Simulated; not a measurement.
# LaO2, PBE: a self-consistent calculation at fixed positions

Program: an electronic-structure code (development build), plane waves with its own PAW datasets. The cell is a known structure type with other elements put in, then strained and with its atoms displaced. It was generated, and needn't be a real material.

## Input

Lengths are in Å, energies in eV and positions fractional. Keys for the starting density, mixing and convergence are left out.

```yaml
crystal:
  lattice:
    - [-0.020164, 2.80037, 3.022548]
    - [2.770888, 0.068987, 2.933397]
    - [2.884186, 2.824516, -0.04431]
  atoms:
    - { symbol: La, position: [0.985099, 0.035412, 0.985211] }
    - { symbol: O, position: [0.281935, 0.216131, 0.20071] }
    - { symbol: O, position: [0.763595, 0.727497, 0.793112] }
kpoints:
  mp_grid: { grid: [5, 6, 5], shift: [0.0, 0.5, 0.0] }
magnetization:
  spin_polarized: false
scf:
  occupations: { method: fermi_dirac }
  lower_state_search: "off"
hamiltonian:
  pseudopotentials: { kind: paw }
  xc: pbe
basis:
  ecutwfc: 420
```

## Result

- Free energy: -7387.5246 eV per cell, -2462.5082 eV per atom (its zero depends on the PAW datasets)
- Energy extrapolated to zero smearing: -7387.4501 eV per cell
- Valence electrons: 23
- k-points at the start of the run: 75
- Spin: not polarised

Electrons near each atom are the smooth valence density's integral over a sphere (radii in Å: La 1.40, O 0.95). The spheres may overlap, only waves up to 11 Å⁻¹ are summed, and the values aren't ionic charges.

| Atom | Electrons |
|---|---|
| La 1 | 8.34 |
| O 2 | 5.56 |
| O 3 | 5.58 |

Long-wave Fourier components of the smooth valence density, as its integral over the cell times exp(-iG·r), in electrons:

| h k l | d, Å | Re | Im |
|---|---|---|---|
| 0 0 1 | 3.380 | 7.67 | 0.51 |
| 1 0 0 | 3.337 | 4.25 | 0.52 |
| 1 1 1 | 3.316 | 2.24 | -0.30 |
| 0 1 0 | 3.207 | 4.77 | -0.93 |
| 1 1 0 | 2.997 | -4.98 | -0.83 |
| 0 1 1 | 2.834 | -4.43 | -2.09 |
| 1 0 1 | 2.776 | -4.76 | 1.69 |
| 1 0 -1 | 2.108 | 7.71 | -0.97 |
| 2 1 1 | 2.054 | 7.63 | -0.45 |
| 0 1 -1 | 2.020 | 7.20 | 0.46 |
| 1 1 2 | 2.018 | 6.63 | 0.46 |
| 1 2 1 | 2.014 | 7.05 | 0.96 |
| 1 -1 0 | 1.951 | 6.73 | -1.43 |
| 2 1 0 | 1.811 | 1.32 | -0.09 |

This state isn't known to be the ground state.
